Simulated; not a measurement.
# Au6Si8Li2, r2SCAN: a self-consistent calculation at fixed positions

Program: an electronic-structure code (development build), plane waves with its own PAW datasets. The cell is a known structure type with other elements put in, then strained and with its atoms displaced. It was generated, and needn't be a real material.

## Input

Lengths are in Å, energies in eV and positions fractional. Keys for the starting density, mixing and convergence are left out.

```yaml
crystal:
  lattice:
    - [3.991919, 0.007823, 0.017229]
    - [-1.989185, 3.402727, -0.006933]
    - [0.079003, 0.008904, 18.308181]
  atoms:
    - { symbol: Au, position: [0.361746, 0.677545, 0.346328] }
    - { symbol: Au, position: [0.679754, 0.338616, 0.838579] }
    - { symbol: Si, position: [0.01536, 0.9967, 0.025129] }
    - { symbol: Si, position: [0.045876, 0.014658, 0.539609] }
    - { symbol: Au, position: [0.038949, 0.022492, 0.159673] }
    - { symbol: Au, position: [0.009463, 0.035458, 0.660008] }
    - { symbol: Au, position: [0.332394, 0.671993, 0.477443] }
    - { symbol: Au, position: [0.67476, 0.338215, 0.982694] }
    - { symbol: Si, position: [0.672335, 0.322897, 0.405915] }
    - { symbol: Si, position: [0.29525, 0.663234, 0.90513] }
    - { symbol: Si, position: [0.982709, 0.967755, 0.29967] }
    - { symbol: Si, position: [0.968706, 0.942553, 0.800357] }
    - { symbol: Si, position: [0.636887, 0.323372, 0.121675] }
    - { symbol: Si, position: [0.332851, 0.651785, 0.627374] }
    - { symbol: Li, position: [0.335275, 0.670701, 0.207363] }
    - { symbol: Li, position: [0.676754, 0.327507, 0.706955] }
kpoints:
  mp_grid: { grid: [5, 5, 1], shift: [0.5, 0.0, 0.0] }
magnetization:
  spin_polarized: false
scf:
  occupations: { method: fermi_dirac }
  lower_state_search: "off"
hamiltonian:
  pseudopotentials: { kind: paw }
  xc: r2scan
basis:
  ecutwfc: 500
```

## Result

- Free energy: -84500.1897 eV per cell, -5281.2619 eV per atom (its zero depends on the PAW datasets)
- Energy extrapolated to zero smearing: -84500.1415 eV per cell
- Valence electrons: 152
- k-points at the start of the run: 13
- Spin: not polarised

Electrons near each atom are the smooth valence density's integral over a sphere (radii in Å: Au 1.40, Si 1.40, Li 1.40). The spheres may overlap, only waves up to 11 Å⁻¹ are summed, and the values aren't ionic charges.

| Atom | Electrons |
|---|---|
| Au 1 | 18.53 |
| Au 2 | 18.47 |
| Si 3 | 3.66 |
| Si 4 | 3.72 |
| Au 5 | 18.44 |
| Au 6 | 18.60 |
| Au 7 | 18.32 |
| Au 8 | 18.36 |
| Si 9 | 3.47 |
| Si 10 | 3.39 |
| Si 11 | 3.59 |
| Si 12 | 3.81 |
| Si 13 | 3.83 |
| Si 14 | 3.86 |
| Li 15 | 3.42 |
| Li 16 | 3.57 |

Long-wave Fourier components of the smooth valence density, as its integral over the cell times exp(-iG·r), in electrons:

| h k l | d, Å | Re | Im |
|---|---|---|---|
| 0 0 1 | 18.308 | -0.48 | 0.36 |
| 0 0 2 | 9.154 | 3.77 | 7.21 |
| 0 0 3 | 6.103 | 0.80 | -3.61 |
| 0 0 4 | 4.577 | -14.5 | 15.5 |
| 0 0 5 | 3.662 | 4.80 | -0.91 |
| 1 0 0 | 3.450 | 0.35 | -2.17 |
| 1 -1 0 | 3.438 | 0.38 | 0.80 |
| 0 1 0 | 3.407 | 0.84 | -3.14 |
| 1 0 1 | 3.395 | -21.1 | 35.1 |
| 1 0 -1 | 3.386 | 25.5 | 28.5 |
| 1 -1 1 | 3.384 | 18.6 | -36.7 |
| 1 -1 -1 | 3.375 | -19.5 | -33.3 |
| 0 1 1 | 3.350 | 21.6 | -33.5 |
| 0 1 -1 | 3.349 | -23.5 | -30.8 |

This state isn't known to be the ground state.
